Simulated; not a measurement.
# VFe, a composed functional: a self-consistent calculation at fixed positions

Program: an electronic-structure code (development build), plane waves with its own PAW datasets. The cell matches entry 1522880 of the Crystallography Open Database, at 1.034 times its volume per atom.

## Input

Lengths are in Å, energies in eV and positions fractional. Keys for the starting density, mixing and convergence are left out.

```yaml
crystal:
  lattice:
    - [2.94289203, 0.0, 0.0]
    - [0.0, 2.94289203, 0.0]
    - [0.0, 0.0, 2.94289203]
  atoms:
    - { symbol: V, position: [0.5, 0.5, 0.5], spin: 2.0 }
    - { symbol: Fe, position: [0.0, 0.0, 0.0], spin: -4.0 }
kpoints:
  mp_grid: { grid: [6, 6, 6], shift: [0, 0, 0] }
magnetization:
  spin_polarized: true
scf:
  occupations: { method: fermi_dirac }
hamiltonian:
  pseudopotentials: { kind: paw }
  xc:
    exchange: hjs_pbesol
    correlation: pbesol
    exx: { coeff: 0.194, omega: 0.23 }
basis:
  ecutwfc: 420
```

## Result

- Free energy: -7345.1268 eV per cell, -3672.5634 eV per atom (its zero depends on the PAW datasets)
- Energy extrapolated to zero smearing: -7345.1044 eV per cell
- Valence electrons: 29
- k-points at the start of the run: 20
- Spin: collinear
- Total spin moment of the cell: about -0.9 μB

Electrons near each atom are the smooth valence density's integral over a sphere (radii in Å: V 1.40, Fe 1.40). The spheres may overlap, only waves up to 11 Å⁻¹ are summed, and the values aren't ionic charges. The spin moments are the program's own, from other spheres that don't overlap.

| Atom | Electrons | Spin moment, μB |
|---|---|---|
| V 1 | 12.49 | 1.64 |
| Fe 2 | 15.92 | -2.94 |

Long-wave Fourier components of the smooth valence density, as its integral over the cell times exp(-iG·r), in electrons:

| h k l | d, Å | Re | Im |
|---|---|---|---|
| 0 0 1 | 2.943 | 3.08 | 0.00 |
| 0 1 0 | 2.943 | 3.08 | 0.00 |
| 1 0 0 | 2.943 | 3.08 | 0.00 |
| 0 1 1 | 2.081 | 14.5 | 0.00 |
| 0 1 -1 | 2.081 | 14.5 | 0.00 |
| 1 0 1 | 2.081 | 14.5 | 0.00 |
| 1 0 -1 | 2.081 | 14.5 | 0.00 |
| 1 1 0 | 2.081 | 14.5 | 0.00 |
| 1 -1 0 | 2.081 | 14.5 | 0.00 |
| 1 1 1 | 1.699 | 2.37 | 0.00 |
| 1 1 -1 | 1.699 | 2.37 | 0.00 |
| 1 -1 1 | 1.699 | 2.37 | 0.00 |
| 1 -1 -1 | 1.699 | 2.37 | 0.00 |
| 0 0 2 | 1.471 | 9.26 | 0.00 |

This state isn't known to be the ground state.
